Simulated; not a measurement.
# Y2Ag2S4, PBE: a self-consistent calculation at fixed positions

Program: an electronic-structure code (development build), plane waves with its own PAW datasets. The cell is disordered. It was generated, and needn't be a real material.

## Input

Lengths are in Å, energies in eV and positions fractional. Keys for the starting density, mixing and convergence are left out.

```yaml
crystal:
  lattice:
    - [6.124156, -0.720411, -0.635436]
    - [-0.175955, 6.235552, 0.082104]
    - [-0.818336, -0.767962, 5.524529]
  atoms:
    - { symbol: "Y", position: [0.3542, 0.642935, 0.162316] }
    - { symbol: "Y", position: [0.811892, 0.290408, 0.079457] }
    - { symbol: Ag, position: [0.780603, 0.003272, 0.534741] }
    - { symbol: Ag, position: [0.060962, 0.644523, 0.591286] }
    - { symbol: S, position: [0.620528, 0.475383, 0.610326] }
    - { symbol: S, position: [0.34723, 0.15002, 0.177507] }
    - { symbol: S, position: [0.2025, 0.240794, 0.553643] }
    - { symbol: S, position: [0.850515, 0.790592, 0.10286] }
kpoints:
  mp_grid: { grid: [3, 3, 4], shift: [0.0, 0.0, 0.0] }
magnetization:
  spin_polarized: false
scf:
  occupations: { method: fermi_dirac }
  lower_state_search: "off"
hamiltonian:
  pseudopotentials: { kind: paw }
  xc: pbe
basis:
  ecutwfc: 420
```

## Result

- Free energy: -26488.8706 eV per cell, -3311.1088 eV per atom (its zero depends on the PAW datasets)
- Energy extrapolated to zero smearing: -26488.7902 eV per cell
- Valence electrons: 84
- k-points at the start of the run: 19
- Spin: not polarised

Electrons near each atom are the smooth valence density's integral over a sphere (radii in Å: Y 1.40, Ag 1.40, S 1.32). The spheres may overlap, only waves up to 11 Å⁻¹ are summed, and the values aren't ionic charges.

| Atom | Electrons |
|---|---|
| Y 1 | 8.59 |
| Y 2 | 8.61 |
| Ag 3 | 17.89 |
| Ag 4 | 17.89 |
| S 5 | 5.10 |
| S 6 | 5.12 |
| S 7 | 5.04 |
| S 8 | 5.11 |

Long-wave Fourier components of the smooth valence density, as its integral over the cell times exp(-iG·r), in electrons:

| h k l | d, Å | Re | Im |
|---|---|---|---|
| 0 1 0 | 6.095 | -1.45 | 6.54 |
| 1 0 0 | 5.939 | 14.9 | 10.1 |
| 0 0 1 | 5.420 | -20.8 | -0.78 |
| 1 -1 0 | 4.693 | -7.98 | 7.87 |
| 1 0 -1 | 4.619 | -9.53 | -14.7 |
| 0 1 -1 | 4.411 | -2.27 | -4.61 |
| 1 1 0 | 3.918 | 4.42 | 24.1 |
| 0 1 1 | 3.765 | -9.70 | -9.02 |
| 1 -1 -1 | 3.688 | -4.10 | -2.67 |
| 1 1 -1 | 3.674 | 14.4 | -19.6 |
| 1 0 1 | 3.583 | -14.6 | 4.51 |
| 1 -1 1 | 3.422 | 4.34 | -7.32 |
| 0 2 0 | 3.047 | 0.75 | -16.2 |
| 2 0 0 | 2.969 | -11.1 | 5.23 |

This state isn't known to be the ground state.
